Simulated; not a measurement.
# MnO2H2, PBE +U: a self-consistent calculation at fixed positions

Program: an electronic-structure code (development build), plane waves with its own PAW datasets. The cell is strained, with displaced atoms. It was generated, and needn't be a real material.

## Input

Lengths are in Å, energies in eV and positions fractional. Keys for the starting density, mixing and convergence are left out.

```yaml
crystal:
  lattice:
    - [1.613876, 2.75301, -0.006023]
    - [-1.583025, 2.735198, -0.022567]
    - [0.022806, -0.022754, 4.368407]
  atoms:
    - { symbol: Mn, position: [0.999542, 0.01544, 0.013663] }
    - { symbol: O, position: [0.363812, 0.317615, 0.230939] }
    - { symbol: O, position: [0.665989, 0.65365, 0.765105] }
    - { symbol: H, position: [0.297856, 0.337605, 0.434172] }
    - { symbol: H, position: [0.682965, 0.671535, 0.535649] }
kpoints:
  mp_grid: { grid: [6, 7, 4], shift: [0.5, 0.0, 0.5] }
magnetization:
  spin_polarized: true
scf:
  occupations: { method: fermi_dirac }
hamiltonian:
  pseudopotentials: { kind: paw }
  xc: pbe
  hubbard:
    projectors: all-electron-ortho-atomic
    sites:
      - { species: Mn, l: d, u_eff: 3.51 }
      - { species: O, l: p, u_eff: 0.0 }
    v: [{ species: [Mn, O], l: [d, p], v: 1.01, r_cut: 2.402 }]
basis:
  ecutwfc: 420
```

## Result

- Free energy: -5064.9992 eV per cell, -1012.9998 eV per atom (its zero depends on the PAW datasets)
- Energy extrapolated to zero smearing: -5064.9992 eV per cell
- Valence electrons: 29
- k-points at the start of the run: 84
- Spin: collinear
- Total spin moment of the cell: about 5.0 μB

Electrons near each atom are the smooth valence density's integral over a sphere (radii in Å: Mn 1.40, O 0.95, H 0.66). The spheres may overlap, only waves up to 11 Å⁻¹ are summed, and the values aren't ionic charges. The spin moments are the program's own, from other spheres that don't overlap.

| Atom | Electrons | Spin moment, μB |
|---|---|---|
| Mn 1 | 14.55 | 4.01 |
| O 2 | 6.00 | 0.04 |
| O 3 | 5.87 | 0.05 |
| H 4 | 1.24 | 0.01 |
| H 5 | 0.97 | 0.01 |

Long-wave Fourier components of the smooth valence density, as its integral over the cell times exp(-iG·r), in electrons:

| h k l | d, Å | Re | Im |
|---|---|---|---|
| 0 0 1 | 4.368 | 12.0 | -1.13 |
| 1 0 0 | 2.776 | 4.58 | 0.45 |
| 0 1 0 | 2.749 | 5.14 | -1.34 |
| 1 1 0 | 2.744 | 5.60 | -0.90 |
| 1 0 1 | 2.347 | 2.37 | -0.20 |
| 0 1 -1 | 2.341 | 15.4 | 0.30 |
| 1 0 -1 | 2.339 | 14.8 | 0.15 |
| 1 1 -1 | 2.335 | 2.02 | 0.00 |
| 1 1 1 | 2.313 | 15.5 | -1.41 |
| 0 1 1 | 2.312 | 2.03 | -2.24 |
| 0 0 2 | 2.184 | 1.92 | -1.48 |
| 0 1 -2 | 1.722 | 9.16 | 0.84 |
| 1 0 2 | 1.720 | 8.47 | -1.17 |
| 1 1 -2 | 1.718 | 7.50 | 0.46 |

This state isn't known to be the ground state.
